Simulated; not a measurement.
# Er2Cu3S2O2, a composed functional: a self-consistent calculation at fixed positions

Program: an electronic-structure code (development build), plane waves with its own PAW datasets. The cell is a known structure type with other elements put in, at an estimated volume. It was generated, and needn't be a real material.

## Input

Lengths are in Å, energies in eV and positions fractional. Keys for the starting density, mixing and convergence are left out.

```yaml
crystal:
  lattice:
    - [0.0, 3.838059, 0.0]
    - [3.838059, 0.0, 0.0]
    - [1.91903, 1.91903, -8.918348]
  atoms:
    - { symbol: Er, position: [0.5921, 0.5921, 0.8158] }
    - { symbol: Er, position: [0.4079, 0.4079, 0.1842] }
    - { symbol: Cu, position: [0.0, 0.0, 0.0] }
    - { symbol: S, position: [0.171, 0.171, 0.658] }
    - { symbol: S, position: [0.829, 0.829, 0.342] }
    - { symbol: Cu, position: [0.25, 0.75, 0.5] }
    - { symbol: Cu, position: [0.75, 0.25, 0.5] }
    - { symbol: O, position: [0.0, 0.5, 0.0] }
    - { symbol: O, position: [0.5, 0.0, 0.0] }
kpoints:
  mp_grid: { grid: [5, 5, 2], shift: [0.0, 0.0, 0.5] }
magnetization:
  spin_polarized: false
scf:
  occupations: { method: fermi_dirac }
  lower_state_search: standard
hamiltonian:
  pseudopotentials: { kind: paw }
  xc: { exchange: r2scan, correlation: pbe }
basis:
  ecutwfc: 500
```

## Result

- Free energy: -47039.0388 eV per cell, -5226.5599 eV per atom (its zero depends on the PAW datasets)
- Energy extrapolated to zero smearing: -47038.6416 eV per cell
- Valence electrons: 125
- k-points at the start of the run: 15
- Spin: not polarised

Electrons near each atom are the smooth valence density's integral over a sphere (radii in Å: Er 1.40, Cu 1.40, S 1.32, O 0.95). The spheres may overlap, only waves up to 11 Å⁻¹ are summed, and the values aren't ionic charges.

| Atom | Electrons |
|---|---|
| Er 1 | 19.90 |
| Er 2 | 19.90 |
| Cu 3 | 19.46 |
| S 4 | 5.54 |
| S 5 | 5.54 |
| Cu 6 | 18.77 |
| Cu 7 | 18.77 |
| O 8 | 5.75 |
| O 9 | 5.75 |

Long-wave Fourier components of the smooth valence density, as its integral over the cell times exp(-iG·r), in electrons:

| h k l | d, Å | Re | Im |
|---|---|---|---|
| 0 0 1 | 8.918 | 4.02 | 0.00 |
| 0 0 2 | 4.459 | 33.3 | 0.00 |
| 0 1 0 | 3.752 | -8.31 | 0.00 |
| 0 1 1 | 3.752 | -8.31 | 0.00 |
| 1 0 0 | 3.752 | -8.31 | 0.00 |
| 1 0 1 | 3.752 | -8.31 | 0.00 |
| 0 1 2 | 3.225 | 14.1 | 0.00 |
| 1 0 2 | 3.225 | 14.1 | 0.00 |
| 0 1 -1 | 3.225 | 14.1 | 0.00 |
| 1 0 -1 | 3.225 | 14.1 | 0.00 |
| 0 0 3 | 2.973 | -27.9 | 0.00 |
| 1 1 1 | 2.714 | 9.23 | 0.00 |
| 1 -1 0 | 2.714 | 9.23 | 0.00 |
| 0 1 3 | 2.613 | 41.7 | 0.00 |

This state isn't known to be the ground state.
